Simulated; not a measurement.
# B2Na2P4K4, PBE: a self-consistent calculation at fixed positions

Program: an electronic-structure code (development build), plane waves with its own PAW datasets. The cell is strained, with displaced atoms. It was generated, and needn't be a real material.

## Input

Lengths are in Å, energies in eV and positions fractional. Keys for the starting density, mixing and convergence are left out.

```yaml
crystal:
  lattice:
    - [0.091263, 4.966358, -0.150104]
    - [6.434378, -2.368611, -0.090584]
    - [0.253353, 2.793178, -10.377916]
  atoms:
    - { symbol: B, position: [0.504096, 0.999916, 0.99633] }
    - { symbol: Na, position: [0.29894, 0.453198, 0.867058] }
    - { symbol: Na, position: [0.690876, 0.531259, 0.13703] }
    - { symbol: P, position: [0.471495, 0.308063, 0.375077] }
    - { symbol: P, position: [0.542581, 0.692816, 0.628925] }
    - { symbol: K, position: [0.025933, 0.858586, 0.816468] }
    - { symbol: K, position: [0.986463, 0.143749, 0.177343] }
    - { symbol: B, position: [0.495916, 0.49956, 0.502582] }
    - { symbol: P, position: [0.340178, 0.759699, 0.088751] }
    - { symbol: P, position: [0.665679, 0.239597, 0.912519] }
    - { symbol: K, position: [0.174106, 0.758783, 0.412109] }
    - { symbol: K, position: [0.825956, 0.240476, 0.596717] }
kpoints:
  mp_grid: { grid: [4, 3, 2], shift: [0.0, 0.5, 0.0] }
magnetization:
  spin_polarized: false
scf:
  occupations: { method: fermi_dirac }
  lower_state_search: "off"
hamiltonian:
  pseudopotentials: { kind: paw }
  xc: pbe
basis:
  ecutwfc: 420
```

## Result

- Free energy: -12463.2052 eV per cell, -1038.6004 eV per atom (its zero depends on the PAW datasets)
- Energy extrapolated to zero smearing: -12463.2051 eV per cell
- Valence electrons: 80
- k-points at the start of the run: 14
- Spin: not polarised

Electrons near each atom are the smooth valence density's integral over a sphere (radii in Å: B 1.15, Na 1.40, P 1.39, K 1.40). The spheres may overlap, only waves up to 11 Å⁻¹ are summed, and the values aren't ionic charges.

| Atom | Electrons |
|---|---|
| B 1 | 3.08 |
| Na 2 | 8.30 |
| Na 3 | 8.29 |
| P 4 | 4.60 |
| P 5 | 4.60 |
| K 6 | 7.82 |
| K 7 | 7.82 |
| B 8 | 2.87 |
| P 9 | 4.68 |
| P 10 | 4.76 |
| K 11 | 7.84 |
| K 12 | 7.84 |

Long-wave Fourier components of the smooth valence density, as its integral over the cell times exp(-iG·r), in electrons:

| h k l | d, Å | Re | Im |
|---|---|---|---|
| 0 0 1 | 10.281 | 5.89 | 0.54 |
| 0 1 0 | 6.473 | -7.99 | -0.81 |
| 0 1 1 | 5.590 | -0.47 | -0.46 |
| 0 1 -1 | 5.372 | 0.59 | -1.37 |
| 0 0 2 | 5.140 | 2.47 | -0.60 |
| 1 0 1 | 4.639 | 0.23 | 0.28 |
| 1 -1 1 | 4.506 | 0.79 | 0.21 |
| 1 0 0 | 4.497 | -0.12 | -0.32 |
| 1 -1 0 | 4.432 | 1.60 | -0.26 |
| 0 1 2 | 4.115 | -6.88 | 0.27 |
| 1 0 2 | 4.003 | 11.8 | -0.56 |
| 0 1 -2 | 3.942 | 1.77 | 0.10 |
| 1 -1 2 | 3.877 | -2.87 | 0.13 |
| 1 0 -1 | 3.744 | -3.88 | -0.75 |

This state isn't known to be the ground state.
